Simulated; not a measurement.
# PCo2Nb8, r2SCAN: a self-consistent calculation at fixed positions

Program: an electronic-structure code (development build), plane waves with its own PAW datasets. The cell is a crystal's, with a point defect. It was generated, and needn't be a real material.

## Input

Lengths are in Å, energies in eV and positions fractional. Keys for the starting density, mixing and convergence are left out.

```yaml
crystal:
  lattice:
    - [6.151203, -0.091555, -0.019801]
    - [-0.091555, 6.12068, 0.015075]
    - [-0.016169, 0.012311, 5.002463]
  atoms:
    - { symbol: P, position: [0.538116, 0.51034, 0.732143] }
    - { symbol: Co, position: [0.982767, 0.032157, 0.24633] }
    - { symbol: Co, position: [0.979583, 0.038743, 0.769426] }
    - { symbol: Nb, position: [0.121937, 0.655479, 0.052298] }
    - { symbol: Nb, position: [0.345927, 0.157035, 0.021335] }
    - { symbol: Nb, position: [0.846651, 0.33584, 0.022425] }
    - { symbol: Nb, position: [0.668077, 0.871896, 0.001295] }
    - { symbol: Nb, position: [0.149516, 0.362274, 0.529375] }
    - { symbol: Nb, position: [0.319176, 0.834889, 0.530922] }
    - { symbol: Nb, position: [0.806699, 0.630891, 0.469517] }
    - { symbol: Nb, position: [0.671291, 0.184403, 0.492677] }
kpoints:
  mp_grid: { grid: [3, 3, 4], shift: [0.5, 0.0, 0.0] }
magnetization:
  spin_polarized: false
scf:
  occupations: { method: fermi_dirac }
  lower_state_search: "off"
hamiltonian:
  pseudopotentials: { kind: paw }
  xc: r2scan
basis:
  ecutwfc: 500
```

## Result

- Free energy: -47530.9934 eV per cell, -4320.9994 eV per atom (its zero depends on the PAW datasets)
- Energy extrapolated to zero smearing: -47530.8145 eV per cell
- Valence electrons: 143
- k-points at the start of the run: 19
- Spin: not polarised

Electrons near each atom are the smooth valence density's integral over a sphere (radii in Å: P 1.39, Co 1.39, Nb 1.40). The spheres may overlap, only waves up to 11 Å⁻¹ are summed, and the values aren't ionic charges.

| Atom | Electrons |
|---|---|
| P 1 | 5.18 |
| Co 2 | 17.41 |
| Co 3 | 17.32 |
| Nb 4 | 11.36 |
| Nb 5 | 11.30 |
| Nb 6 | 11.70 |
| Nb 7 | 11.44 |
| Nb 8 | 11.38 |
| Nb 9 | 11.21 |
| Nb 10 | 11.59 |
| Nb 11 | 11.52 |

Long-wave Fourier components of the smooth valence density, as its integral over the cell times exp(-iG·r), in electrons:

| h k l | d, Å | Re | Im |
|---|---|---|---|
| 1 0 0 | 6.149 | 30.5 | 7.75 |
| 0 1 0 | 6.119 | 24.1 | -9.19 |
| 0 0 1 | 5.002 | 1.58 | -1.41 |
| 1 -1 0 | 4.403 | 5.97 | 7.21 |
| 1 1 0 | 4.274 | 12.2 | -4.05 |
| 1 0 -1 | 3.893 | 1.76 | 5.96 |
| 0 1 1 | 3.882 | 8.98 | -1.78 |
| 1 0 1 | 3.869 | 5.63 | -3.96 |
| 0 1 -1 | 3.864 | 6.29 | -0.49 |
| 1 -1 -1 | 3.318 | 6.06 | -2.59 |
| 1 -1 1 | 3.292 | -2.27 | 4.19 |
| 1 1 -1 | 3.251 | -6.46 | 1.86 |
| 1 1 1 | 3.248 | -0.14 | 7.02 |
| 2 0 0 | 3.075 | 2.67 | 2.63 |

This state isn't known to be the ground state.
